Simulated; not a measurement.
# Sr2Bi2Cu2, HSE06: a self-consistent calculation at fixed positions

Program: an electronic-structure code (development build), plane waves with its own PAW datasets. The cell is a known structure type with other elements put in, then strained and with its atoms displaced. It was generated, and needn't be a real material.

## Input

Lengths are in Å, energies in eV and positions fractional. Keys for the starting density, mixing and convergence are left out.

```yaml
crystal:
  lattice:
    - [4.785399, -0.049694, 0.055896]
    - [-2.435736, 4.088504, -0.002782]
    - [0.102298, 0.053182, 8.509838]
  atoms:
    - { symbol: Sr, position: [0.983491, 0.981227, 0.995476] }
    - { symbol: Sr, position: [0.998375, 0.999665, 0.498397] }
    - { symbol: Bi, position: [0.322661, 0.649885, 0.757382] }
    - { symbol: Bi, position: [0.651526, 0.324856, 0.248929] }
    - { symbol: Cu, position: [0.322634, 0.65933, 0.248886], spin: 1.0 }
    - { symbol: Cu, position: [0.677649, 0.333244, 0.748186], spin: 1.0 }
kpoints:
  mp_grid: { grid: [3, 3, 1], shift: [0, 0, 0] }
magnetization:
  spin_polarized: true
scf:
  occupations: { method: fermi_dirac }
hamiltonian:
  pseudopotentials: { kind: paw }
  xc: hse06
basis:
  ecutwfc: 420
```

## Result

The hybrid ran on the mesh above. Its free energy and density were then corrected to a 5×5×2 mesh, by adding the change that a PBE run showed between the two meshes.

- Free energy: -45146.4458 eV per cell, -7524.4076 eV per atom (its zero depends on the PAW datasets)
- Valence electrons: 88
- k-points at the start of the run: 5
- Spin: collinear, with every site's spin moment under 0.01 μB

Electrons near each atom are the smooth valence density's integral over a sphere (radii in Å: Sr 1.40, Bi 1.40, Cu 1.40). The spheres may overlap, only waves up to 11 Å⁻¹ are summed, and the values aren't ionic charges.

| Atom | Electrons |
|---|---|
| Sr 1 | 7.98 |
| Sr 2 | 7.97 |
| Bi 3 | 13.05 |
| Bi 4 | 13.04 |
| Cu 5 | 18.37 |
| Cu 6 | 18.38 |

Long-wave Fourier components of the smooth valence density, as the integral over the cell of the density times exp(-iG·r), in electrons:

| h k l | d, Å | Re | Im |
|---|---|---|---|
| 0 0 1 | 8.508 | 0.65 | 0.14 |
| 0 0 2 | 4.254 | -41.6 | 0.74 |
| 1 -1 0 | 4.161 | -15.0 | 0.37 |
| 1 0 0 | 4.085 | -12.8 | -0.16 |
| 0 1 0 | 4.063 | -15.6 | -0.52 |
| 1 -1 1 | 3.759 | 9.22 | -0.10 |
| 1 0 1 | 3.721 | -12.1 | 1.42 |
| 1 -1 -1 | 3.717 | -9.69 | 1.03 |
| 0 1 1 | 3.685 | 10.3 | 0.65 |
| 0 1 -1 | 3.648 | -11.0 | 1.77 |
| 1 0 -1 | 3.644 | 11.7 | -1.55 |
| 1 -1 2 | 2.996 | 31.4 | -0.02 |
| 1 0 2 | 2.987 | 30.8 | 1.45 |
| 0 1 2 | 2.957 | 31.4 | 1.81 |

This state isn't known to be the ground state.
